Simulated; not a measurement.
# O2S6Na6P2, LDA: a self-consistent calculation at fixed positions

Program: an electronic-structure code (development build), plane waves with its own PAW datasets. The cell matches entry 1533013 of the Crystallography Open Database, at 1.047 times its volume per atom.

## Input

Lengths are in Å, energies in eV and positions fractional. Keys for the starting density, mixing and convergence are left out.

```yaml
crystal:
  lattice:
    - [4.828657, 5.862271, 0.0]
    - [4.828657, -5.862271, 0.0]
    - [0.0, 0.0, -6.023877]
  atoms:
    - { symbol: O, position: [0.803, 0.197, 0.3886] }
    - { symbol: O, position: [0.197, 0.803, 0.8886] }
    - { symbol: S, position: [0.6191, 0.3809, 0.7279] }
    - { symbol: S, position: [0.3809, 0.6191, 0.2279] }
    - { symbol: Na, position: [0.315, 0.0834, 0.7505] }
    - { symbol: Na, position: [0.685, 0.9166, 0.2505] }
    - { symbol: Na, position: [0.9166, 0.685, 0.7505] }
    - { symbol: Na, position: [0.0834, 0.315, 0.2505] }
    - { symbol: S, position: [0.6894, 0.9548, 0.7747] }
    - { symbol: S, position: [0.3106, 0.0452, 0.2747] }
    - { symbol: S, position: [0.0452, 0.3106, 0.7747] }
    - { symbol: S, position: [0.9548, 0.6894, 0.2747] }
    - { symbol: P, position: [0.794, 0.206, 0.645] }
    - { symbol: P, position: [0.206, 0.794, 0.145] }
    - { symbol: Na, position: [0.3684, 0.6316, 0.7062] }
    - { symbol: Na, position: [0.6316, 0.3684, 0.2062] }
kpoints:
  mp_grid: { grid: [3, 3, 3], shift: [0.0, 0.0, 0.5] }
magnetization:
  spin_polarized: false
scf:
  occupations: { method: fermi_dirac }
  lower_state_search: "off"
hamiltonian:
  pseudopotentials: { kind: paw }
  xc: lda
basis:
  ecutwfc: 420
```

## Result

- Free energy: -16593.8382 eV per cell, -1037.1149 eV per atom (its zero depends on the PAW datasets)
- Energy extrapolated to zero smearing: -16593.8382 eV per cell
- Valence electrons: 112
- k-points at the start of the run: 8
- Spin: not polarised

Electrons near each atom are the smooth valence density's integral over a sphere (radii in Å: O 0.95, S 1.32, Na 1.40, P 1.39). The spheres may overlap, only waves up to 11 Å⁻¹ are summed, and the values aren't ionic charges.

| Atom | Electrons |
|---|---|
| O 1 | 5.83 |
| O 2 | 5.83 |
| S 3 | 5.39 |
| S 4 | 5.39 |
| Na 5 | 8.29 |
| Na 6 | 8.29 |
| Na 7 | 8.29 |
| Na 8 | 8.29 |
| S 9 | 5.40 |
| S 10 | 5.40 |
| S 11 | 5.40 |
| S 12 | 5.40 |
| P 13 | 6.40 |
| P 14 | 6.40 |
| Na 15 | 8.26 |
| Na 16 | 8.26 |

Long-wave Fourier components of the smooth valence density, as the integral over the cell of the density times exp(-iG·r), in electrons:

| h k l | d, Å | Re | Im |
|---|---|---|---|
| 0 1 0 | 7.454 | 1.10 | 0.00 |
| 1 0 0 | 7.454 | 1.10 | 0.00 |
| 1 -1 0 | 5.862 | -13.9 | 0.00 |
| 1 1 0 | 4.829 | 5.65 | 0.00 |
| 0 1 1 | 4.685 | -7.68 | 8.30 |
| 0 1 -1 | 4.685 | 7.68 | 8.30 |
| 1 0 1 | 4.685 | 7.68 | -8.30 |
| 1 0 -1 | 4.685 | -7.68 | -8.30 |
| 1 -1 1 | 4.201 | 9.52 | -7.30 |
| 1 -1 -1 | 4.201 | -9.52 | -7.30 |
| 0 2 0 | 3.727 | -14.2 | 0.00 |
| 2 0 0 | 3.727 | -14.2 | 0.00 |
| 1 -2 0 | 3.623 | -5.94 | 0.00 |
| 2 -1 0 | 3.623 | -5.94 | 0.00 |

This state isn't known to be the ground state.
